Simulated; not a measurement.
# Re2Pb2Cl2N8, r2SCAN: a self-consistent calculation at fixed positions

Program: an electronic-structure code (development build), plane waves with its own PAW datasets. The cell is a known structure type with other elements put in, at an estimated volume. It was generated, and needn't be a real material.

## Input

Lengths are in Å, energies in eV and positions fractional. Keys for the starting density, mixing and convergence are left out.

```yaml
crystal:
  lattice:
    - [5.6822133, 0.0, 0.0]
    - [0.0, 9.44257796, 0.0]
    - [0.0, 0.0, 4.46734018]
  atoms:
    - { symbol: Re, position: [0.0, 0.13176, 0.24821] }
    - { symbol: Re, position: [0.5, 0.86824, 0.74821] }
    - { symbol: Pb, position: [0.5, 0.32266, 0.7156] }
    - { symbol: Pb, position: [0.0, 0.67734, 0.2156] }
    - { symbol: Cl, position: [0.5, 0.5359, 0.1625] }
    - { symbol: Cl, position: [0.0, 0.4641, 0.6625] }
    - { symbol: "N", position: [0.0, 0.9567, 0.143] }
    - { symbol: "N", position: [0.5, 0.0433, 0.643] }
    - { symbol: "N", position: [0.2526, 0.2225, 0.139] }
    - { symbol: "N", position: [0.2474, 0.7775, 0.639] }
    - { symbol: "N", position: [0.7474, 0.2225, 0.139] }
    - { symbol: "N", position: [0.7526, 0.7775, 0.639] }
    - { symbol: "N", position: [0.0, 0.133, 0.622] }
    - { symbol: "N", position: [0.5, 0.867, 0.122] }
kpoints:
  mp_grid: { grid: [3, 2, 4], shift: [0.0, 0.0, 0.0] }
magnetization:
  spin_polarized: false
scf:
  occupations: { method: cold, width: 0.027 }
  lower_state_search: "off"
hamiltonian:
  pseudopotentials: { kind: paw }
  xc: r2scan
basis:
  ecutwfc: 500
```

## Result

- Free energy: -50833.9442 eV per cell, -3630.9960 eV per atom (its zero depends on the PAW datasets)
- Energy extrapolated to zero smearing: -50833.9442 eV per cell
- Valence electrons: 112
- k-points at the start of the run: 12
- Spin: not polarised

Electrons near each atom are the smooth valence density's integral over a sphere (radii in Å: Re 1.40, Pb 1.40, Cl 1.28, N 1.02). The spheres may overlap, only waves up to 11 Å⁻¹ are summed, and the values aren't ionic charges.

| Atom | Electrons |
|---|---|
| Re 1 | 15.99 |
| Re 2 | 15.99 |
| Pb 3 | 11.71 |
| Pb 4 | 11.71 |
| Cl 5 | 6.17 |
| Cl 6 | 6.17 |
| N 7 | 4.86 |
| N 8 | 4.86 |
| N 9 | 4.85 |
| N 10 | 4.85 |
| N 11 | 4.85 |
| N 12 | 4.85 |
| N 13 | 4.96 |
| N 14 | 4.96 |

Long-wave Fourier components of the smooth valence density, as its integral over the cell times exp(-iG·r), in electrons:

| h k l | d, Å | Re | Im |
|---|---|---|---|
| 0 1 0 | 9.443 | 13.7 | 0.00 |
| 1 1 0 | 4.869 | 0.00 | -4.16 |
| 1 -1 0 | 4.869 | 0.00 | 4.16 |
| 0 2 0 | 4.721 | -14.6 | 0.00 |
| 0 1 1 | 4.038 | -3.23 | 0.01 |
| 0 1 -1 | 4.038 | 3.23 | 0.01 |
| 1 2 0 | 3.631 | 0.00 | -32.6 |
| 1 -2 0 | 3.631 | 0.00 | 32.6 |
| 1 0 1 | 3.512 | -1.46 | -28.5 |
| 1 0 -1 | 3.512 | -1.46 | 28.5 |
| 1 1 1 | 3.292 | 3.42 | -13.6 |
| 1 1 -1 | 3.292 | 3.42 | 13.6 |
| 1 -1 1 | 3.292 | 3.42 | -13.6 |
| 1 -1 -1 | 3.292 | 3.42 | 13.6 |

This state isn't known to be the ground state.
